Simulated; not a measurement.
# PbF6ZnCl, PBE: a self-consistent calculation at fixed positions

Program: an electronic-structure code (development build), plane waves with its own PAW datasets. The cell is a crystal's, with a point defect. It was generated, and needn't be a real material.

## Input

Lengths are in Å, energies in eV and positions fractional. Keys for the starting density, mixing and convergence are left out.

```yaml
crystal:
  lattice:
    - [2.778858, 4.815459, 0.013512]
    - [-2.759195, 4.804107, 0.010059]
    - [-0.003429, -3.194198, 5.018789]
  atoms:
    - { symbol: Pb, position: [0.464537, 0.492563, 0.494018] }
    - { symbol: F, position: [0.225896, 0.67456, 0.78962] }
    - { symbol: F, position: [0.947242, 0.232072, 0.783991] }
    - { symbol: F, position: [0.652808, 0.894388, 0.787024] }
    - { symbol: F, position: [0.779413, 0.39746, 0.275872] }
    - { symbol: F, position: [0.087729, 0.755734, 0.249765] }
    - { symbol: F, position: [0.401827, 0.089063, 0.247495] }
    - { symbol: Zn, position: [0.994207, 0.986753, 0.004126] }
    - { symbol: Cl, position: [0.8066, 0.879, 0.463785] }
kpoints:
  mp_grid: { grid: [4, 4, 4], shift: [0.5, 0.0, 0.5] }
magnetization:
  spin_polarized: false
scf:
  occupations: { method: fermi_dirac }
  lower_state_search: "off"
hamiltonian:
  pseudopotentials: { kind: paw }
  xc: pbe
basis:
  ecutwfc: 420
```

## Result

- Free energy: -21149.1764 eV per cell, -2349.9085 eV per atom (its zero depends on the PAW datasets)
- Energy extrapolated to zero smearing: -21149.0180 eV per cell
- Valence electrons: 75
- k-points at the start of the run: 32
- Spin: not polarised

Electrons near each atom are the smooth valence density's integral over a sphere (radii in Å: Pb 1.40, F 0.96, Zn 1.40, Cl 1.28). The spheres may overlap, only waves up to 11 Å⁻¹ are summed, and the values aren't ionic charges.

| Atom | Electrons |
|---|---|
| Pb 1 | 11.90 |
| F 2 | 6.70 |
| F 3 | 6.61 |
| F 4 | 6.66 |
| F 5 | 6.62 |
| F 6 | 6.68 |
| F 7 | 6.67 |
| Zn 8 | 11.57 |
| Cl 9 | 6.01 |

Long-wave Fourier components of the smooth valence density, as its integral over the cell times exp(-iG·r), in electrons:

| h k l | d, Å | Re | Im |
|---|---|---|---|
| 0 0 1 | 5.027 | -2.05 | -2.14 |
| 1 0 0 | 4.585 | 6.46 | 3.16 |
| 1 1 -1 | 4.576 | 1.20 | -6.42 |
| 0 1 0 | 4.568 | 6.63 | 6.12 |
| 1 1 0 | 4.064 | 18.4 | 6.91 |
| 1 0 -1 | 4.048 | 18.2 | -4.27 |
| 0 1 -1 | 4.041 | 20.1 | -1.86 |
| 1 0 1 | 2.972 | 13.8 | -0.63 |
| 0 1 1 | 2.965 | 11.7 | 1.62 |
| 1 1 -2 | 2.960 | 12.9 | 5.08 |
| 2 1 -1 | 2.780 | -0.52 | 6.01 |
| 1 2 -1 | 2.770 | 4.14 | 1.40 |
| 1 -1 0 | 2.769 | 3.17 | 1.19 |
| 1 1 1 | 2.561 | 2.68 | -1.18 |

This state isn't known to be the ground state.
